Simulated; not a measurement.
# Te2SbPb, a composed functional: a self-consistent calculation at fixed positions

Program: an electronic-structure code (development build), plane waves with its own PAW datasets. The cell is a known structure type with other elements put in, then strained and with its atoms displaced. It was generated, and needn't be a real material.

## Input

Lengths are in Å, energies in eV and positions fractional. Keys for the starting density, mixing and convergence are left out.

```yaml
crystal:
  lattice:
    - [2.262384, 3.94244, 0.026276]
    - [-2.290449, 3.958644, 0.009985]
    - [0.037952, -2.596941, 7.983144]
  atoms:
    - { symbol: Te, position: [0.277096, 0.254412, 0.76034] }
    - { symbol: Te, position: [0.750724, 0.711981, 0.239834] }
    - { symbol: Sb, position: [0.445599, 0.567713, 0.471242] }
    - { symbol: Pb, position: [0.905716, 0.015907, 0.004001] }
kpoints:
  mp_grid: { grid: [5, 5, 3], shift: [0.0, 0.0, 0.0] }
magnetization:
  spin_polarized: false
scf:
  occupations: { method: fermi_dirac, width: 0.0985 }
  lower_state_search: "off"
hamiltonian:
  pseudopotentials: { kind: paw }
  xc:
    exchange: { pbe: { weight: 1.0, kappa: 1.195, mu: 0.1294 } }
    correlation: lyp
basis:
  ecutwfc: 420
```

## Result

- Free energy: -31930.1616 eV per cell, -7982.5404 eV per atom (its zero depends on the PAW datasets)
- Energy extrapolated to zero smearing: -31930.1186 eV per cell
- Valence electrons: 61
- k-points at the start of the run: 38
- Spin: not polarised

Electrons near each atom are the smooth valence density's integral over a sphere (radii in Å: Te 1.40, Sb 1.40, Pb 1.40). The spheres may overlap, only waves up to 11 Å⁻¹ are summed, and the values aren't ionic charges.

| Atom | Electrons |
|---|---|
| Te 1 | 14.02 |
| Te 2 | 14.06 |
| Sb 3 | 12.84 |
| Pb 4 | 11.95 |

Long-wave Fourier components of the smooth valence density, as its integral over the cell times exp(-iG·r), in electrons:

| h k l | d, Å | Re | Im |
|---|---|---|---|
| 0 0 1 | 7.995 | 1.00 | -2.71 |
| 0 0 2 | 3.997 | -3.42 | 3.34 |
| 0 1 0 | 3.903 | -3.33 | 3.05 |
| 1 1 -1 | 3.892 | 1.32 | 7.40 |
| 1 0 0 | 3.887 | -4.10 | 1.79 |
| 1 1 0 | 3.762 | -3.38 | 3.03 |
| 0 1 -1 | 3.760 | -4.53 | -8.89 |
| 1 0 -1 | 3.725 | -4.50 | 8.77 |
| 1 0 1 | 3.305 | 35.1 | 7.31 |
| 0 1 1 | 3.300 | 37.0 | -1.21 |
| 1 1 -2 | 3.285 | 35.6 | 0.53 |
| 1 1 1 | 3.063 | -7.42 | 2.46 |
| 0 1 -2 | 3.055 | 1.36 | 5.97 |
| 1 0 -2 | 3.025 | -3.72 | 4.75 |

This state isn't known to be the ground state.
